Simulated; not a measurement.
# F6Rb2Cr, a composed functional: a self-consistent calculation at fixed positions

Program: an electronic-structure code (development build), plane waves with its own PAW datasets. The cell is a crystal's, with a point defect. It was generated, and needn't be a real material. It carries a charge of +2 e.

## Input

Lengths are in Å, energies in eV and positions fractional. Keys for the starting density, mixing and convergence are left out.

```yaml
crystal:
  lattice:
    - [-0.000996, 4.28038, 4.242003]
    - [4.367944, -0.038196, 4.279203]
    - [4.336687, 4.286323, -0.006939]
  atoms:
    - { symbol: F, position: [0.994432, 0.987965, 0.029961] }
    - { symbol: Rb, position: [0.25169, 0.224739, 0.263726] }
    - { symbol: Rb, position: [0.753931, 0.7816, 0.696108] }
    - { symbol: F, position: [0.797091, 0.213954, 0.177151] }
    - { symbol: F, position: [0.197222, 0.769944, 0.214885] }
    - { symbol: F, position: [0.195614, 0.791871, 0.80166] }
    - { symbol: Cr, position: [0.811329, 0.207045, 0.789829] }
    - { symbol: F, position: [0.193662, 0.243663, 0.773068] }
    - { symbol: F, position: [0.798678, 0.786174, 0.187494] }
kpoints:
  mp_grid: { grid: [4, 4, 4], shift: [0.0, 0.0, 0.5] }
magnetization:
  spin_polarized: false
scf:
  occupations: { method: fermi_dirac, width: 0.1298 }
  lower_state_search: "off"
hamiltonian:
  pseudopotentials: { kind: paw }
  xc:
    exchange: { pbe: { weight: 1.0, kappa: 1.238, mu: 0.2395 } }
    correlation: pbesol
total_charge: 2
basis:
  ecutwfc: 420
```

## Result

- Free energy: -14848.2378 eV per cell, -1649.8042 eV per atom (its zero depends on the PAW datasets)
- Energy extrapolated to zero smearing: -14847.8318 eV per cell
- Valence electrons: 72
- k-points at the start of the run: 32
- Spin: not polarised

Electrons near each atom are the smooth valence density's integral over a sphere (radii in Å: F 0.96, Rb 1.40, Cr 1.40). The spheres may overlap, only waves up to 11 Å⁻¹ are summed, and the values aren't ionic charges.

| Atom | Electrons |
|---|---|
| F 1 | 6.57 |
| Rb 2 | 7.42 |
| Rb 3 | 7.42 |
| F 4 | 6.52 |
| F 5 | 6.51 |
| F 6 | 6.49 |
| Cr 7 | 12.75 |
| F 8 | 6.50 |
| F 9 | 6.51 |

Long-wave Fourier components of the smooth valence density, as the integral over the cell of the density times exp(-iG·r), in electrons:

| h k l | d, Å | Re | Im |
|---|---|---|---|
| 0 1 0 | 5.013 | 17.1 | -4.27 |
| 0 0 1 | 4.965 | 15.9 | 4.01 |
| 1 0 0 | 4.955 | 20.8 | 4.63 |
| 1 1 1 | 4.954 | 19.7 | 4.61 |
| 0 1 1 | 4.353 | 13.5 | -1.19 |
| 1 0 1 | 4.302 | 5.13 | 4.30 |
| 1 1 0 | 4.264 | 12.3 | 1.89 |
| 1 -1 0 | 3.071 | 2.78 | 4.17 |
| 1 2 1 | 3.057 | 8.58 | 1.18 |
| 1 1 2 | 3.049 | 3.67 | 3.47 |
| 0 1 -1 | 3.044 | 0.47 | -1.50 |
| 1 0 -1 | 3.035 | 10.6 | 0.49 |
| 2 1 1 | 3.013 | 4.20 | 3.40 |
| 0 2 1 | 2.630 | -1.35 | -3.73 |

This state isn't known to be the ground state. Spin polarisation was switched off, and a magnetic state may lie much lower.
